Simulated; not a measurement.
# Li4C2O6, PBE: a self-consistent calculation at fixed positions

Program: an electronic-structure code (development build), plane waves with its own PAW datasets. The cell is disordered. It was generated, and needn't be a real material.

## Input

Lengths are in Å, energies in eV and positions fractional. Keys for the starting density, mixing and convergence are left out.

```yaml
crystal:
  lattice:
    - [5.502688, 0.910502, -0.344621]
    - [-0.126743, 4.856215, 0.09014]
    - [-0.288853, -0.400632, 4.822741]
  atoms:
    - { symbol: Li, position: [0.890666, 0.781425, 0.35671] }
    - { symbol: Li, position: [0.813459, 0.396976, 0.938498] }
    - { symbol: Li, position: [0.5057, 0.164869, 0.219299] }
    - { symbol: Li, position: [0.587931, 0.902089, 0.739103] }
    - { symbol: C, position: [0.449868, 0.645828, 0.067949] }
    - { symbol: C, position: [0.22063, 0.320248, 0.811602] }
    - { symbol: O, position: [0.427342, 0.57285, 0.449635] }
    - { symbol: O, position: [0.988686, 0.96944, 0.799483] }
    - { symbol: O, position: [0.235984, 0.699083, 0.721728] }
    - { symbol: O, position: [0.845632, 0.291447, 0.480103] }
    - { symbol: O, position: [0.179385, 0.492081, 0.17075] }
    - { symbol: O, position: [0.259092, 0.922884, 0.408863] }
kpoints:
  mp_grid: { grid: [4, 4, 4], shift: [0.0, 0.5, 0.0] }
magnetization:
  spin_polarized: false
scf:
  occupations: { method: fermi_dirac }
  lower_state_search: "off"
hamiltonian:
  pseudopotentials: { kind: paw }
  xc: pbe
basis:
  ecutwfc: 420
```

## Result

- Free energy: -4702.0184 eV per cell, -391.8349 eV per atom (its zero depends on the PAW datasets)
- Energy extrapolated to zero smearing: -4701.9190 eV per cell
- Valence electrons: 56
- k-points at the start of the run: 32
- Spin: not polarised

Electrons near each atom are the smooth valence density's integral over a sphere (radii in Å: Li 1.40, C 1.06, O 0.95). The spheres may overlap, only waves up to 11 Å⁻¹ are summed, and the values aren't ionic charges.

| Atom | Electrons |
|---|---|
| Li 1 | 2.60 |
| Li 2 | 2.68 |
| Li 3 | 2.80 |
| Li 4 | 2.71 |
| C 5 | 3.20 |
| C 6 | 3.04 |
| O 7 | 5.38 |
| O 8 | 5.34 |
| O 9 | 5.35 |
| O 10 | 5.34 |
| O 11 | 5.41 |
| O 12 | 5.32 |

Long-wave Fourier components of the smooth valence density, as its integral over the cell times exp(-iG·r), in electrons:

| h k l | d, Å | Re | Im |
|---|---|---|---|
| 1 0 0 | 5.492 | 2.16 | -12.4 |
| 0 1 0 | 4.809 | -4.63 | 5.06 |
| 0 0 1 | 4.800 | -6.67 | 1.05 |
| 1 1 0 | 3.874 | 13.4 | -0.28 |
| 1 0 -1 | 3.864 | 2.29 | -5.27 |
| 0 1 -1 | 3.477 | -0.09 | -7.17 |
| 1 0 1 | 3.407 | 0.33 | 4.90 |
| 1 -1 0 | 3.406 | -4.72 | 7.48 |
| 0 1 1 | 3.323 | -4.30 | 4.15 |
| 1 1 -1 | 3.219 | -7.92 | 1.11 |
| 1 1 1 | 2.845 | -6.14 | 9.15 |
| 1 -1 -1 | 2.841 | 5.30 | -0.51 |
| 2 0 0 | 2.746 | -3.73 | 5.97 |
| 1 -1 1 | 2.719 | 1.57 | 3.60 |

This state isn't known to be the ground state.
